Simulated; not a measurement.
# S4Nb2Na2, a composed functional: a self-consistent calculation at fixed positions

Program: an electronic-structure code (development build), plane waves with its own PAW datasets. The cell matches entry 1538424 of the Crystallography Open Database, at 0.994 times its volume per atom.

## Input

Lengths are in Å, energies in eV and positions fractional. Keys for the starting density, mixing and convergence are left out.

```yaml
crystal:
  lattice:
    - [1.679587, 2.909129, 0.0]
    - [-1.679587, 2.909129, 0.0]
    - [0.0, 0.0, 14.490555]
  atoms:
    - { symbol: S, position: [0.3333, 0.3334, 0.142] }
    - { symbol: S, position: [0.6666, 0.6667, 0.642] }
    - { symbol: S, position: [0.3333, 0.3334, 0.358] }
    - { symbol: S, position: [0.6667, 0.6667, 0.858] }
    - { symbol: Nb, position: [0.0, 0.0, 0.25] }
    - { symbol: Nb, position: [0.0, 0.0, 0.75] }
    - { symbol: Na, position: [0.0, 0.0, 0.0] }
    - { symbol: Na, position: [0.0, 0.0, 0.5] }
kpoints:
  mp_grid: { grid: [4, 4, 1], shift: [0, 0, 0] }
magnetization:
  spin_polarized: false
scf:
  occupations: { method: fermi_dirac }
hamiltonian:
  pseudopotentials: { kind: paw }
  xc:
    exchange: pbe
    correlation: pbe
    exx: { coeff: 0.404, omega: 0.323 }
basis:
  ecutwfc: 420
```

## Result

The hybrid ran on the mesh above. Its free energy and density were then corrected to a 6×6×2 mesh, by adding the change that a PBE run showed between the two meshes.

- Free energy: -15707.0690 eV per cell, -1963.3836 eV per atom (its zero depends on the PAW datasets)
- Valence electrons: 68
- k-points at the start of the run: 7
- Spin: not polarised

Electrons near each atom are the smooth valence density's integral over a sphere (radii in Å: S 1.32, Nb 1.40, Na 1.40). The spheres may overlap, only waves up to 11 Å⁻¹ are summed, and the values aren't ionic charges.

| Atom | Electrons |
|---|---|
| S 1 | 5.56 |
| S 2 | 5.56 |
| S 3 | 5.56 |
| S 4 | 5.56 |
| Nb 5 | 11.40 |
| Nb 6 | 11.40 |
| Na 7 | 8.34 |
| Na 8 | 8.34 |

Long-wave Fourier components of the smooth valence density, as its integral over the cell times exp(-iG·r), in electrons:

| h k l | d, Å | Re | Im |
|---|---|---|---|
| 0 0 2 | 7.245 | -10.7 | 0.00 |
| 0 0 4 | 3.623 | 17.6 | 0.00 |
| 0 1 0 | 2.909 | 21.1 | 0.00 |
| 1 0 0 | 2.909 | 21.1 | 0.00 |
| 1 1 0 | 2.909 | 21.1 | 0.00 |
| 0 1 1 | 2.852 | -6.47 | 0.00 |
| 0 1 -1 | 2.852 | 6.47 | 0.00 |
| 1 0 1 | 2.852 | -6.47 | 0.00 |
| 1 0 -1 | 2.852 | 6.47 | 0.00 |
| 1 1 1 | 2.852 | 6.47 | 0.00 |
| 1 1 -1 | 2.852 | -6.47 | 0.00 |
| 0 1 2 | 2.700 | 1.88 | 0.00 |
| 0 1 -2 | 2.700 | 1.88 | 0.00 |
| 1 0 2 | 2.700 | 1.88 | 0.00 |

This state isn't known to be the ground state.
